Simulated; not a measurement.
# KSi6, r2SCAN: a self-consistent calculation at fixed positions

Program: an electronic-structure code (development build), plane waves with its own PAW datasets. The cell is a known structure type with other elements put in, then strained and with its atoms displaced. It was generated, and needn't be a real material.

## Input

Lengths are in Å, energies in eV and positions fractional. Keys for the starting density, mixing and convergence are left out.

```yaml
crystal:
  lattice:
    - [5.320547, -0.027507, 0.042408]
    - [-0.027507, 5.282092, -0.110301]
    - [0.042408, -0.110301, 5.077472]
  atoms:
    - { symbol: K, position: [0.996689, 0.001732, 0.015313] }
    - { symbol: Si, position: [0.207921, 0.498302, 0.498836] }
    - { symbol: Si, position: [0.499876, 0.204744, 0.49417] }
    - { symbol: Si, position: [0.78911, 0.497489, 0.503706] }
    - { symbol: Si, position: [0.500919, 0.778003, 0.50456] }
    - { symbol: Si, position: [0.50608, 0.515903, 0.196721] }
    - { symbol: Si, position: [0.502009, 0.513286, 0.794472] }
kpoints:
  mp_grid: { grid: [4, 4, 4], shift: [0.0, 0.0, 0.5] }
magnetization:
  spin_polarized: false
scf:
  occupations: { method: fermi_dirac }
  lower_state_search: "off"
hamiltonian:
  pseudopotentials: { kind: paw }
  xc: r2scan
basis:
  ecutwfc: 500
```

## Result

- Free energy: -5367.4849 eV per cell, -766.7836 eV per atom (its zero depends on the PAW datasets)
- Energy extrapolated to zero smearing: -5367.4264 eV per cell
- Valence electrons: 33
- k-points at the start of the run: 32
- Spin: not polarised

Electrons near each atom are the smooth valence density's integral over a sphere (radii in Å: K 1.40, Si 1.40). The spheres may overlap, only waves up to 11 Å⁻¹ are summed, and the values aren't ionic charges.

| Atom | Electrons |
|---|---|
| K 1 | 7.81 |
| Si 2 | 4.29 |
| Si 3 | 4.18 |
| Si 4 | 4.39 |
| Si 5 | 4.58 |
| Si 6 | 4.51 |
| Si 7 | 4.63 |

Long-wave Fourier components of the smooth valence density, as its integral over the cell times exp(-iG·r), in electrons:

| h k l | d, Å | Re | Im |
|---|---|---|---|
| 1 0 0 | 5.320 | -2.39 | 0.32 |
| 0 1 0 | 5.278 | -2.48 | 0.43 |
| 0 0 1 | 5.074 | -1.81 | -0.61 |
| 1 -1 0 | 3.765 | 7.91 | 0.50 |
| 0 1 -1 | 3.738 | 7.68 | 0.68 |
| 1 1 0 | 3.729 | 7.82 | -0.46 |
| 1 0 1 | 3.701 | 7.46 | -0.45 |
| 1 0 -1 | 3.643 | 7.37 | 0.71 |
| 0 1 1 | 3.583 | 7.25 | -0.62 |
| 1 -1 1 | 3.086 | 6.80 | -0.30 |
| 1 1 -1 | 3.032 | 6.54 | 0.49 |
| 1 1 1 | 2.978 | 6.47 | -0.41 |
| 1 -1 -1 | 2.965 | 6.36 | 0.61 |
| 2 0 0 | 2.660 | 6.23 | 0.06 |

This state isn't known to be the ground state.
